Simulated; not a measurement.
# Sm4O4Cd2Se4, a composed functional: a self-consistent calculation at fixed positions

Program: an electronic-structure code (development build), plane waves with its own PAW datasets. The cell is a known structure type with other elements put in, then strained and with its atoms displaced. It was generated, and needn't be a real material.

## Input

Lengths are in Å, energies in eV and positions fractional. Keys for the starting density, mixing and convergence are left out.

```yaml
crystal:
  lattice:
    - [4.097424, 0.102072, -0.023597]
    - [0.102072, 4.130357, -0.001066]
    - [-0.108556, -0.004902, 18.716355]
  atoms:
    - { symbol: Sm, position: [0.473786, 0.996345, 0.189544] }
    - { symbol: Sm, position: [0.511075, 0.961549, 0.678425] }
    - { symbol: Sm, position: [0.973673, 0.502812, 0.324361] }
    - { symbol: Sm, position: [0.972985, 0.478141, 0.817012] }
    - { symbol: O, position: [0.997183, 0.011402, 0.233413] }
    - { symbol: O, position: [0.460829, 0.515851, 0.753389] }
    - { symbol: O, position: [0.470479, 0.51803, 0.248632] }
    - { symbol: O, position: [0.041517, 0.965256, 0.762558] }
    - { symbol: Cd, position: [0.979088, 0.998282, 0.998534] }
    - { symbol: Cd, position: [0.44299, 0.524663, 0.49721] }
    - { symbol: Se, position: [0.974586, 0.528141, 0.596719] }
    - { symbol: Se, position: [0.016668, 0.513319, 0.094617] }
    - { symbol: Se, position: [0.513126, 0.9582, 0.915703] }
    - { symbol: Se, position: [0.499787, 0.974676, 0.409219] }
kpoints:
  mp_grid: { grid: [5, 4, 1], shift: [0.0, 0.0, 0.0] }
magnetization:
  spin_polarized: false
scf:
  occupations: { method: fermi_dirac }
  lower_state_search: "off"
hamiltonian:
  pseudopotentials: { kind: paw }
  xc: { exchange: { rpw86: 0.35, rpbe: 0.65 }, correlation: pbesol }
basis:
  ecutwfc: 420
```

## Result

- Free energy: -73963.7780 eV per cell, -5283.1270 eV per atom (its zero depends on the PAW datasets)
- Energy extrapolated to zero smearing: -73962.5628 eV per cell
- Valence electrons: 192
- k-points at the start of the run: 11
- Spin: not polarised

Electrons near each atom are the smooth valence density's integral over a sphere (radii in Å: Sm 1.40, O 0.95, Cd 1.40, Se 1.40). The spheres may overlap, only waves up to 11 Å⁻¹ are summed, and the values aren't ionic charges.

| Atom | Electrons |
|---|---|
| Sm 1 | 13.76 |
| Sm 2 | 13.58 |
| Sm 3 | 13.57 |
| Sm 4 | 13.64 |
| O 5 | 5.66 |
| O 6 | 5.62 |
| O 7 | 5.63 |
| O 8 | 5.61 |
| Cd 9 | 18.77 |
| Cd 10 | 18.72 |
| Se 11 | 15.03 |
| Se 12 | 14.97 |
| Se 13 | 15.07 |
| Se 14 | 15.08 |

Long-wave Fourier components of the smooth valence density, as its integral over the cell times exp(-iG·r), in electrons:

| h k l | d, Å | Re | Im |
|---|---|---|---|
| 0 0 1 | 18.715 | 0.14 | -0.66 |
| 0 0 2 | 9.358 | 1.23 | 0.69 |
| 0 0 3 | 6.239 | 0.04 | 0.29 |
| 0 0 4 | 4.679 | 11.7 | 5.88 |
| 0 1 0 | 4.127 | -0.49 | 14.9 |
| 1 0 0 | 4.093 | 0.59 | -2.59 |
| 0 1 -1 | 4.030 | 34.9 | -2.82 |
| 0 1 1 | 4.030 | 28.4 | -4.70 |
| 1 0 -1 | 4.009 | 34.4 | 3.32 |
| 1 0 1 | 3.989 | 27.7 | 5.72 |
| 0 1 -2 | 3.776 | 0.70 | -9.49 |
| 0 1 2 | 3.776 | 2.87 | 16.2 |
| 1 0 -2 | 3.766 | 2.68 | 14.0 |
| 0 0 5 | 3.743 | 9.61 | -0.09 |

This state isn't known to be the ground state.
